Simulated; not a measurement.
# NbO6Ba2Tb, r2SCAN: a self-consistent calculation at fixed positions

Program: an electronic-structure code (development build), plane waves with its own PAW datasets. The cell is strained, with displaced atoms. It was generated, and needn't be a real material.

## Input

Lengths are in Å, energies in eV and positions fractional. Keys for the starting density, mixing and convergence are left out.

```yaml
crystal:
  lattice:
    - [-0.003706, 6.098478, 0.071061]
    - [6.109369, -0.003706, 0.043663]
    - [3.021889, 2.997027, -4.258914]
  atoms:
    - { symbol: Nb, position: [0.495861, 0.507593, 0.983939] }
    - { symbol: O, position: [0.256524, 0.22634, 0.007664] }
    - { symbol: O, position: [0.246386, 0.672203, 0.018905] }
    - { symbol: O, position: [0.707187, 0.739053, 0.990749] }
    - { symbol: O, position: [0.764277, 0.33523, 0.97012] }
    - { symbol: Ba, position: [0.799225, 0.258506, 0.522447] }
    - { symbol: Ba, position: [0.272018, 0.75653, 0.491228] }
    - { symbol: O, position: [0.29928, 0.255359, 0.45452] }
    - { symbol: O, position: [0.747867, 0.685469, 0.547984] }
    - { symbol: Tb, position: [0.990442, 0.958934, 0.033469] }
kpoints:
  mp_grid: { grid: [4, 4, 4], shift: [0.0, 0.5, 0.0] }
magnetization:
  spin_polarized: false
scf:
  occupations: { method: fermi_dirac }
  lower_state_search: standard
hamiltonian:
  pseudopotentials: { kind: paw }
  xc: r2scan
basis:
  ecutwfc: 500
```

## Result

- Free energy: -29870.7602 eV per cell, -2987.0760 eV per atom (its zero depends on the PAW datasets)
- Energy extrapolated to zero smearing: -29870.7587 eV per cell
- Valence electrons: 88
- k-points at the start of the run: 32
- Spin: not polarised

Electrons near each atom are the smooth valence density's integral over a sphere (radii in Å: Nb 1.40, O 0.95, Ba 1.40, Tb 1.40). The spheres may overlap, only waves up to 11 Å⁻¹ are summed, and the values aren't ionic charges.

| Atom | Electrons |
|---|---|
| Nb 1 | 12.40 |
| O 2 | 5.69 |
| O 3 | 5.85 |
| O 4 | 5.74 |
| O 5 | 5.72 |
| Ba 6 | 7.36 |
| Ba 7 | 7.32 |
| O 8 | 5.67 |
| O 9 | 5.80 |
| Tb 10 | 16.83 |

Long-wave Fourier components of the smooth valence density, as the integral over the cell of the density times exp(-iG·r), in electrons:

| h k l | d, Å | Re | Im |
|---|---|---|---|
| 1 0 0 | 5.035 | 3.75 | 0.48 |
| 0 1 0 | 5.020 | -2.45 | 3.87 |
| 0 1 1 | 4.953 | 2.00 | -0.12 |
| 1 0 1 | 4.926 | -1.58 | -2.81 |
| 1 -1 0 | 4.319 | 23.0 | -3.60 |
| 0 0 1 | 4.315 | 22.8 | -1.12 |
| 1 1 1 | 4.312 | 22.8 | 3.33 |
| 1 1 0 | 3.092 | 15.0 | -1.24 |
| 1 -1 -1 | 3.062 | 17.3 | 2.34 |
| 0 2 1 | 3.054 | 18.4 | 3.93 |
| 2 0 1 | 3.049 | 15.4 | -7.73 |
| 1 -1 1 | 3.043 | 17.2 | -2.15 |
| 1 1 2 | 3.010 | 15.4 | -4.50 |
| 1 0 -1 | 2.625 | 8.92 | 2.47 |

This state isn't known to be the ground state. Spin polarisation was switched off, and a magnetic state may lie much lower.
